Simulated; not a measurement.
# Fe2C2O6, PBE +U: a self-consistent calculation at fixed positions

Program: an electronic-structure code (development build), plane waves with its own PAW datasets. The cell matches entry 9016491 of the Crystallography Open Database, at 0.972 times its volume per atom.

## Input

Lengths are in Å, energies in eV and positions fractional. Keys for the starting density, mixing and convergence are left out.

```yaml
crystal:
  lattice:
    - [2.28196165, 1.3174948, 4.76007195]
    - [-2.28196165, 1.3174948, 4.76007195]
    - [0.0, -2.63497968, 4.76007195]
  atoms:
    - { symbol: Fe, position: [0.0, 0.0, 0.0], spin: 4.0 }
    - { symbol: Fe, position: [0.5, 0.5, 0.5], spin: -4.0 }
    - { symbol: C, position: [0.25, 0.25, 0.25] }
    - { symbol: C, position: [0.75, 0.75, 0.75] }
    - { symbol: O, position: [0.5264, 0.9736, 0.25] }
    - { symbol: O, position: [0.25, 0.5264, 0.9736] }
    - { symbol: O, position: [0.9736, 0.25, 0.5264] }
    - { symbol: O, position: [0.4736, 0.0264, 0.75] }
    - { symbol: O, position: [0.75, 0.4736, 0.0264] }
    - { symbol: O, position: [0.0264, 0.75, 0.4736] }
kpoints:
  mp_grid: { grid: [5, 5, 5], shift: [0.0, 0.0, 0.0] }
magnetization:
  spin_polarized: true
scf:
  occupations: { method: cold, width: 0.2331 }
hamiltonian:
  pseudopotentials: { kind: paw }
  xc: pbe
  hubbard:
    projectors: all-electron-ortho-atomic
    sites: [{ species: Fe, l: d, u_eff: 5.13 }]
basis:
  ecutwfc: 420
```

## Result

- Free energy: -12861.6079 eV per cell, -1286.1608 eV per atom (its zero depends on the PAW datasets)
- Energy extrapolated to zero smearing: -12861.6079 eV per cell
- Valence electrons: 76
- k-points at the start of the run: 63 (the crystal's symmetry wasn't imposed)
- Spin: collinear
- Total spin moment of the cell: about 0.0 μB

Electrons near each atom are the smooth valence density's integral over a sphere (radii in Å: Fe 1.40, C 1.06, O 0.95). The spheres may overlap, only waves up to 11 Å⁻¹ are summed, and the values aren't ionic charges. The spin moments are the program's own, from other spheres that don't overlap.

| Atom | Electrons | Spin moment, μB |
|---|---|---|
| Fe 1 | 15.74 | 3.40 |
| Fe 2 | 15.74 | -3.40 |
| C 3 | 6.29 | 0.00 |
| C 4 | 6.29 | 0.00 |
| O 5 | 6.08 | 0.00 |
| O 6 | 6.08 | 0.00 |
| O 7 | 6.08 | 0.00 |
| O 8 | 6.08 | 0.00 |
| O 9 | 6.08 | 0.00 |
| O 10 | 6.08 | 0.00 |

Long-wave Fourier components of the smooth valence density, as its integral over the cell times exp(-iG·r), in electrons:

| h k l | d, Å | Re | Im |
|---|---|---|---|
| 1 0 0 | 3.809 | -0.03 | 0.00 |
| 0 0 1 | 3.809 | 0.03 | 0.00 |
| 1 1 0 | 3.458 | 13.2 | 0.00 |
| 0 1 1 | 3.458 | 13.2 | 0.00 |
| 1 0 1 | 3.458 | 13.1 | 0.00 |
| 2 1 1 | 2.649 | 30.0 | 0.00 |
| 1 2 1 | 2.649 | 30.1 | 0.00 |
| 1 1 2 | 2.649 | 30.0 | 0.00 |
| 2 2 2 | 2.380 | -5.80 | 0.00 |
| 2 2 1 | 2.315 | -0.19 | 0.00 |
| 1 2 2 | 2.315 | 0.19 | 0.00 |
| 0 1 -1 | 2.282 | 12.5 | 0.00 |
| 1 0 -1 | 2.282 | 12.6 | 0.00 |
| 1 -1 0 | 2.282 | 12.5 | 0.00 |

This state isn't known to be the ground state.
